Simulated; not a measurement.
# Ca4Cd2As4, a composed functional: a self-consistent calculation at fixed positions

Program: an electronic-structure code (development build), plane waves with its own PAW datasets. The cell is a known structure type with other elements put in, at an estimated volume. It was generated, and needn't be a real material.

## Input

Lengths are in Å, energies in eV and positions fractional. Keys for the starting density, mixing and convergence are left out.

```yaml
crystal:
  lattice:
    - [4.363636, 0.0, 0.0]
    - [2.181818, -8.269215, 0.0]
    - [0.0, 0.0, -7.651804]
  atoms:
    - { symbol: Ca, position: [0.29573, 0.40854, 0.3946] }
    - { symbol: Ca, position: [0.70427, 0.59146, 0.8946] }
    - { symbol: Ca, position: [0.46203, 0.07594, 0.72941] }
    - { symbol: Ca, position: [0.53797, 0.92406, 0.22941] }
    - { symbol: Cd, position: [0.09416, 0.81168, 0.58027] }
    - { symbol: Cd, position: [0.90584, 0.18832, 0.08027] }
    - { symbol: As, position: [0.06019, 0.87962, 0.92981] }
    - { symbol: As, position: [0.93981, 0.12038, 0.42981] }
    - { symbol: As, position: [0.329, 0.342, 0.99993] }
    - { symbol: As, position: [0.671, 0.658, 0.49993] }
kpoints:
  mp_grid: { grid: [4, 2, 3], shift: [0.5, 0.5, 0.5] }
magnetization:
  spin_polarized: false
scf:
  occupations: { method: fermi_dirac, width: 0.1012 }
  lower_state_search: "off"
hamiltonian:
  pseudopotentials: { kind: paw }
  xc: { exchange: r2scan, correlation: pbesol }
basis:
  ecutwfc: 500
```

## Result

- Free energy: -43346.5722 eV per cell, -4334.6572 eV per atom (its zero depends on the PAW datasets)
- Energy extrapolated to zero smearing: -43346.5721 eV per cell
- Valence electrons: 140
- k-points at the start of the run: 8
- Spin: not polarised

Electrons near each atom are the smooth valence density's integral over a sphere (radii in Å: Ca 1.40, Cd 1.40, As 1.40). The spheres may overlap, only waves up to 11 Å⁻¹ are summed, and the values aren't ionic charges.

| Atom | Electrons |
|---|---|
| Ca 1 | 8.30 |
| Ca 2 | 8.30 |
| Ca 3 | 8.36 |
| Ca 4 | 8.36 |
| Cd 5 | 18.83 |
| Cd 6 | 18.83 |
| As 7 | 14.15 |
| As 8 | 14.15 |
| As 9 | 14.21 |
| As 10 | 14.21 |

Long-wave Fourier components of the smooth valence density, as the integral over the cell of the density times exp(-iG·r), in electrons:

| h k l | d, Å | Re | Im |
|---|---|---|---|
| 0 1 0 | 8.269 | 20.3 | 0.00 |
| 0 1 1 | 5.616 | -21.6 | -26.4 |
| 0 1 -1 | 5.616 | 21.6 | -26.4 |
| 1 0 0 | 4.219 | 20.1 | 0.00 |
| 1 1 0 | 4.219 | 20.1 | 0.00 |
| 0 2 0 | 4.135 | -17.4 | 0.00 |
| 0 0 2 | 3.826 | 45.1 | 1.59 |
| 1 0 1 | 3.695 | 7.15 | -3.06 |
| 1 0 -1 | 3.695 | -7.15 | -3.06 |
| 1 1 1 | 3.695 | -7.15 | 3.06 |
| 1 1 -1 | 3.695 | 7.15 | 3.06 |
| 0 2 1 | 3.638 | -2.32 | 15.3 |
| 0 2 -1 | 3.638 | 2.32 | 15.3 |
| 0 1 2 | 3.472 | -9.14 | -9.80 |

This state isn't known to be the ground state.
